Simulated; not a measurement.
# La4Si2S8, a composed functional: a self-consistent calculation at fixed positions

Program: an electronic-structure code (development build), plane waves with its own PAW datasets. The cell is a known structure type with other elements put in, then strained and with its atoms displaced. It was generated, and needn't be a real material.

## Input

Lengths are in Å, energies in eV and positions fractional. Keys for the starting density, mixing and convergence are left out.

```yaml
crystal:
  lattice:
    - [6.575343, 0.017984, 0.076654]
    - [0.018169, 6.463923, -0.023854]
    - [-2.503679, -0.035294, 7.818226]
  atoms:
    - { symbol: La, position: [0.716166, 0.249359, 0.052879] }
    - { symbol: La, position: [0.28519, 0.758617, 0.954314] }
    - { symbol: La, position: [0.776934, 0.245236, 0.578101] }
    - { symbol: La, position: [0.228097, 0.75057, 0.422164] }
    - { symbol: Si, position: [0.277698, 0.249434, 0.201635] }
    - { symbol: Si, position: [0.716372, 0.751578, 0.795412] }
    - { symbol: S, position: [0.110785, 0.243826, 0.938891] }
    - { symbol: S, position: [0.887507, 0.749805, 0.062642] }
    - { symbol: S, position: [0.086262, 0.24699, 0.365839] }
    - { symbol: S, position: [0.915614, 0.752475, 0.639387] }
    - { symbol: S, position: [0.491013, 0.997624, 0.265899] }
    - { symbol: S, position: [0.496496, 0.50002, 0.732368] }
    - { symbol: S, position: [0.512977, 0.999333, 0.738659] }
    - { symbol: S, position: [0.489218, 0.501537, 0.262524] }
kpoints:
  mp_grid: { grid: [3, 3, 3], shift: [0.0, 0.0, 0.5] }
magnetization:
  spin_polarized: false
scf:
  occupations: { method: fermi_dirac }
  lower_state_search: "off"
hamiltonian:
  pseudopotentials: { kind: paw }
  xc: { exchange: { slater: 0.16, rpw86: 0.84 }, correlation: lyp }
basis:
  ecutwfc: 420
```

## Result

- Free energy: -33573.9034 eV per cell, -2398.1360 eV per atom (its zero depends on the PAW datasets)
- Energy extrapolated to zero smearing: -33573.6993 eV per cell
- Valence electrons: 100
- k-points at the start of the run: 14
- Spin: not polarised

Electrons near each atom are the smooth valence density's integral over a sphere (radii in Å: La 1.40, Si 1.40, S 1.32). The spheres may overlap, only waves up to 11 Å⁻¹ are summed, and the values aren't ionic charges.

| Atom | Electrons |
|---|---|
| La 1 | 8.20 |
| La 2 | 8.21 |
| La 3 | 8.18 |
| La 4 | 8.19 |
| Si 5 | 4.32 |
| Si 6 | 4.33 |
| S 7 | 5.48 |
| S 8 | 5.46 |
| S 9 | 5.51 |
| S 10 | 5.51 |
| S 11 | 5.57 |
| S 12 | 5.52 |
| S 13 | 5.60 |
| S 14 | 5.56 |

Long-wave Fourier components of the smooth valence density, as its integral over the cell times exp(-iG·r), in electrons:

| h k l | d, Å | Re | Im |
|---|---|---|---|
| 0 0 1 | 7.847 | 4.21 | -0.31 |
| 0 1 0 | 6.464 | 1.19 | 0.15 |
| 1 0 0 | 6.285 | -5.98 | -0.39 |
| 1 0 -1 | 5.809 | 7.61 | -0.11 |
| 0 1 -1 | 5.007 | 5.98 | -0.15 |
| 0 1 1 | 4.971 | -5.25 | 0.41 |
| 1 1 0 | 4.513 | 12.3 | -0.23 |
| 1 -1 0 | 4.499 | -11.8 | 0.70 |
| 1 1 -1 | 4.338 | -1.72 | -0.19 |
| 1 0 1 | 4.325 | -9.72 | 0.18 |
| 1 -1 -1 | 4.303 | 2.23 | -1.02 |
| 0 0 2 | 3.923 | 2.17 | -0.53 |
| 1 0 -2 | 3.879 | -3.75 | -0.15 |
| 1 -1 1 | 3.598 | 2.16 | -0.35 |

This state isn't known to be the ground state.
